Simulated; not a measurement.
# ZrF6Cs2, PBE: a self-consistent calculation at fixed positions

Program: an electronic-structure code (development build), plane waves with its own PAW datasets. The cell matches entry 1534287 of the Crystallography Open Database, at 1.023 times its volume per atom.

## Input

Lengths are in Å, energies in eV and positions fractional. Keys for the starting density, mixing and convergence are left out.

```yaml
crystal:
  lattice:
    - [3.229826, 5.594221, 0.0]
    - [-3.229826, 5.594221, 0.0]
    - [0.0, 0.0, 5.048808]
  atoms:
    - { symbol: Zr, position: [0.0, 0.0, 0.0] }
    - { symbol: F, position: [0.16, 0.68, 0.198] }
    - { symbol: F, position: [0.16, 0.16, 0.198] }
    - { symbol: F, position: [0.68, 0.16, 0.198] }
    - { symbol: F, position: [0.84, 0.32, 0.802] }
    - { symbol: F, position: [0.32, 0.84, 0.802] }
    - { symbol: F, position: [0.84, 0.84, 0.802] }
    - { symbol: Cs, position: [0.3333, 0.3334, 0.692] }
    - { symbol: Cs, position: [0.6667, 0.6666, 0.308] }
kpoints:
  mp_grid: { grid: [3, 3, 4], shift: [0.0, 0.0, 0.5] }
magnetization:
  spin_polarized: false
scf:
  occupations: { method: fermi_dirac }
  lower_state_search: "off"
hamiltonian:
  pseudopotentials: { kind: paw }
  xc: pbe
basis:
  ecutwfc: 420
```

## Result

- Free energy: -20389.4764 eV per cell, -2265.4974 eV per atom (its zero depends on the PAW datasets)
- Energy extrapolated to zero smearing: -20389.4764 eV per cell
- Valence electrons: 72
- k-points at the start of the run: 12
- Spin: not polarised

Electrons near each atom are the smooth valence density's integral over a sphere (radii in Å: Zr 1.40, F 0.96, Cs 1.40). The spheres may overlap, only waves up to 11 Å⁻¹ are summed, and the values aren't ionic charges.

| Atom | Electrons |
|---|---|
| Zr 1 | 10.32 |
| F 2 | 6.71 |
| F 3 | 6.71 |
| F 4 | 6.71 |
| F 5 | 6.71 |
| F 6 | 6.71 |
| F 7 | 6.71 |
| Cs 8 | 6.70 |
| Cs 9 | 6.70 |

Long-wave Fourier components of the smooth valence density, as its integral over the cell times exp(-iG·r), in electrons:

| h k l | d, Å | Re | Im |
|---|---|---|---|
| 0 1 0 | 5.594 | 11.4 | 0.00 |
| 1 0 0 | 5.594 | 11.4 | 0.00 |
| 1 1 0 | 5.594 | 11.4 | 0.00 |
| 0 0 1 | 5.049 | 17.1 | 0.00 |
| 0 1 1 | 3.748 | 9.17 | 0.00 |
| 0 1 -1 | 3.748 | 13.2 | 0.00 |
| 1 0 1 | 3.748 | 9.17 | 0.00 |
| 1 0 -1 | 3.748 | 13.2 | 0.00 |
| 1 1 1 | 3.748 | 13.2 | 0.00 |
| 1 1 -1 | 3.748 | 9.17 | 0.00 |
| 1 2 0 | 3.230 | 1.83 | 0.00 |
| 1 -1 0 | 3.230 | 1.83 | 0.00 |
| 2 1 0 | 3.230 | 1.83 | 0.00 |
| 0 2 0 | 2.797 | -13.1 | 0.00 |

This state isn't known to be the ground state.
